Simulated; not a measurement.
# Sn4Nd4Ni4, PBE: a self-consistent calculation at fixed positions

Program: an electronic-structure code (development build), plane waves with its own PAW datasets. The cell is strained, with displaced atoms. It was generated, and needn't be a real material.

## Input

Lengths are in Å, energies in eV and positions fractional. Keys for the starting density, mixing and convergence are left out.

```yaml
crystal:
  lattice:
    - [7.181472, 0.006731, 0.038197]
    - [0.004149, 4.405024, -0.011426]
    - [0.040282, -0.01955, 7.638917]
  atoms:
    - { symbol: Sn, position: [0.31383, 0.280949, 0.390209] }
    - { symbol: Sn, position: [0.226406, 0.74682, 0.881052] }
    - { symbol: Sn, position: [0.757142, 0.295729, 0.080103] }
    - { symbol: Sn, position: [0.665197, 0.789184, 0.629888] }
    - { symbol: Nd, position: [0.02035, 0.257091, 0.666916] }
    - { symbol: Nd, position: [0.509437, 0.752162, 0.240511] }
    - { symbol: Nd, position: [0.499553, 0.318661, 0.777204] }
    - { symbol: Nd, position: [0.00946, 0.789193, 0.310449] }
    - { symbol: Ni, position: [0.212636, 0.220268, 0.076855] }
    - { symbol: Ni, position: [0.287557, 0.785795, 0.601017] }
    - { symbol: Ni, position: [0.69091, 0.262419, 0.391753] }
    - { symbol: Ni, position: [0.816569, 0.739203, 0.940354] }
kpoints:
  mp_grid: { grid: [3, 4, 3], shift: [0.5, 0.0, 0.5] }
magnetization:
  spin_polarized: false
scf:
  occupations: { method: fermi_dirac }
  lower_state_search: "off"
hamiltonian:
  pseudopotentials: { kind: paw }
  xc: pbe
basis:
  ecutwfc: 420
```

## Result

- Free energy: -76776.7770 eV per cell, -6398.0648 eV per atom (its zero depends on the PAW datasets)
- Energy extrapolated to zero smearing: -76775.6847 eV per cell
- Valence electrons: 184
- k-points at the start of the run: 19
- Spin: not polarised

Electrons near each atom are the smooth valence density's integral over a sphere (radii in Å: Sn 1.40, Nd 1.40, Ni 1.38). The spheres may overlap, only waves up to 11 Å⁻¹ are summed, and the values aren't ionic charges.

| Atom | Electrons |
|---|---|
| Sn 1 | 12.67 |
| Sn 2 | 12.69 |
| Sn 3 | 12.62 |
| Sn 4 | 12.58 |
| Nd 5 | 11.61 |
| Nd 6 | 11.74 |
| Nd 7 | 11.83 |
| Nd 8 | 11.57 |
| Ni 9 | 17.55 |
| Ni 10 | 18.03 |
| Ni 11 | 17.74 |
| Ni 12 | 17.72 |

Long-wave Fourier components of the smooth valence density, as its integral over the cell times exp(-iG·r), in electrons:

| h k l | d, Å | Re | Im |
|---|---|---|---|
| 0 0 1 | 7.638 | -1.83 | 0.47 |
| 1 0 0 | 7.181 | -8.31 | -3.88 |
| 1 0 1 | 5.260 | 21.5 | 5.88 |
| 1 0 -1 | 5.205 | 8.06 | 3.77 |
| 0 1 0 | 4.405 | -0.56 | 0.78 |
| 0 1 -1 | 3.825 | 19.6 | 1.67 |
| 0 0 2 | 3.819 | 7.57 | -0.09 |
| 0 1 1 | 3.807 | -28.0 | 0.31 |
| 1 1 0 | 3.758 | 5.43 | -3.19 |
| 1 -1 0 | 3.752 | 3.31 | -10.5 |
| 2 0 0 | 3.591 | -44.9 | -6.34 |
| 1 0 2 | 3.387 | -5.55 | 1.31 |
| 1 -1 1 | 3.381 | 14.1 | -11.5 |
| 1 1 1 | 3.374 | -16.0 | 0.36 |

This state isn't known to be the ground state.
